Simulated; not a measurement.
# Ir2Ge2La, r2SCAN: a self-consistent calculation at fixed positions

Program: an electronic-structure code (development build), plane waves with its own PAW datasets. The cell is a known structure type with other elements put in, at an estimated volume. It was generated, and needn't be a real material.

## Input

Lengths are in Å, energies in eV and positions fractional. Keys for the starting density, mixing and convergence are left out.

```yaml
crystal:
  lattice:
    - [0.0, 4.201602, 0.0]
    - [4.201602, 0.0, 0.0]
    - [2.100801, 2.100801, -5.418473]
  atoms:
    - { symbol: Ir, position: [0.75, 0.25, 0.5] }
    - { symbol: Ir, position: [0.25, 0.75, 0.5] }
    - { symbol: Ge, position: [0.381, 0.381, 0.238] }
    - { symbol: Ge, position: [0.619, 0.619, 0.762] }
    - { symbol: La, position: [0.0, 0.0, 0.0] }
kpoints:
  mp_grid: { grid: [5, 5, 4], shift: [0.0, 0.0, 0.0] }
magnetization:
  spin_polarized: false
scf:
  occupations: { method: methfessel_paxton, width: 0.0143 }
  lower_state_search: "off"
hamiltonian:
  pseudopotentials: { kind: paw }
  xc: r2scan
basis:
  ecutwfc: 500
```

## Result

- Free energy: -38772.0105 eV per cell, -7754.4021 eV per atom (its zero depends on the PAW datasets)
- Energy extrapolated to zero smearing: -38772.0105 eV per cell
- Valence electrons: 73
- k-points at the start of the run: 33
- Spin: not polarised

Electrons near each atom are the smooth valence density's integral over a sphere (radii in Å: Ir 1.40, Ge 1.40, La 1.40). The spheres may overlap, only waves up to 11 Å⁻¹ are summed, and the values aren't ionic charges.

| Atom | Electrons |
|---|---|
| Ir 1 | 16.07 |
| Ir 2 | 16.07 |
| Ge 3 | 13.33 |
| Ge 4 | 13.33 |
| La 5 | 8.18 |

Long-wave Fourier components of the smooth valence density, as the integral over the cell of the density times exp(-iG·r), in electrons:

| h k l | d, Å | Re | Im |
|---|---|---|---|
| 0 0 1 | 5.418 | -19.1 | 0.00 |
| 0 1 0 | 3.917 | -10.4 | 0.00 |
| 0 1 1 | 3.917 | -10.4 | 0.00 |
| 1 0 0 | 3.917 | -10.4 | 0.00 |
| 1 0 1 | 3.917 | -10.4 | 0.00 |
| 1 1 1 | 2.971 | 3.30 | 0.00 |
| 1 -1 0 | 2.971 | 3.29 | 0.00 |
| 0 1 2 | 2.739 | 14.7 | 0.00 |
| 0 1 -1 | 2.739 | 14.7 | 0.00 |
| 1 0 2 | 2.739 | 14.7 | 0.00 |
| 1 0 -1 | 2.739 | 14.7 | 0.00 |
| 0 0 2 | 2.709 | 2.86 | 0.00 |
| 1 1 0 | 2.605 | 21.4 | 0.00 |
| 1 1 2 | 2.605 | 21.3 | 0.00 |

This state isn't known to be the ground state.
